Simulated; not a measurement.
# Ca4Bi2, PBE: a self-consistent calculation at fixed positions

Program: an electronic-structure code (development build), plane waves with its own PAW datasets. The cell is strained, with displaced atoms. It was generated, and needn't be a real material.

## Input

Lengths are in Å, energies in eV and positions fractional. Keys for the starting density, mixing and convergence are left out.

```yaml
crystal:
  lattice:
    - [-0.018632, 4.634244, -0.000935]
    - [4.546326, -0.018632, -0.000967]
    - [2.265542, 2.309445, -8.091939]
  atoms:
    - { symbol: Ca, position: [0.49549, 0.996272, 0.998448] }
    - { symbol: Ca, position: [0.938672, 0.526906, 0.99227] }
    - { symbol: Ca, position: [0.325486, 0.31487, 0.349457] }
    - { symbol: Ca, position: [0.661559, 0.674437, 0.669199] }
    - { symbol: Bi, position: [0.168237, 0.163331, 0.712088] }
    - { symbol: Bi, position: [0.893788, 0.87039, 0.299603] }
kpoints:
  mp_grid: { grid: [4, 4, 3], shift: [0.5, 0.0, 0.0] }
magnetization:
  spin_polarized: false
scf:
  occupations: { method: fermi_dirac }
  lower_state_search: "off"
hamiltonian:
  pseudopotentials: { kind: paw }
  xc: pbe
basis:
  ecutwfc: 420
```

## Result

- Free energy: -32063.9608 eV per cell, -5343.9935 eV per atom (its zero depends on the PAW datasets)
- Energy extrapolated to zero smearing: -32063.9355 eV per cell
- Valence electrons: 70
- k-points at the start of the run: 24
- Spin: not polarised

Electrons near each atom are the smooth valence density's integral over a sphere (radii in Å: Ca 1.40, Bi 1.40). The spheres may overlap, only waves up to 11 Å⁻¹ are summed, and the values aren't ionic charges.

| Atom | Electrons |
|---|---|
| Ca 1 | 8.55 |
| Ca 2 | 8.55 |
| Ca 3 | 8.50 |
| Ca 4 | 8.50 |
| Bi 5 | 13.11 |
| Bi 6 | 13.07 |

Long-wave Fourier components of the smooth valence density, as its integral over the cell times exp(-iG·r), in electrons:

| h k l | d, Å | Re | Im |
|---|---|---|---|
| 0 0 1 | 8.091 | 0.98 | 1.35 |
| 1 0 1 | 4.455 | 4.27 | 0.03 |
| 1 0 0 | 4.455 | 6.30 | -0.60 |
| 0 1 1 | 4.377 | 5.23 | -0.58 |
| 0 1 0 | 4.376 | 6.99 | -0.22 |
| 0 0 2 | 4.045 | -9.62 | 2.83 |
| 1 0 2 | 3.516 | -5.36 | 6.30 |
| 1 0 -1 | 3.514 | -4.59 | 5.84 |
| 0 1 2 | 3.477 | -4.53 | 2.72 |
| 0 1 -1 | 3.475 | -4.68 | 3.78 |
| 1 -1 0 | 3.259 | 18.2 | -4.58 |
| 1 1 1 | 3.232 | 16.5 | -7.36 |
| 1 -1 -1 | 3.023 | -19.2 | -2.87 |
| 1 -1 1 | 3.023 | -22.1 | -2.24 |

This state isn't known to be the ground state.
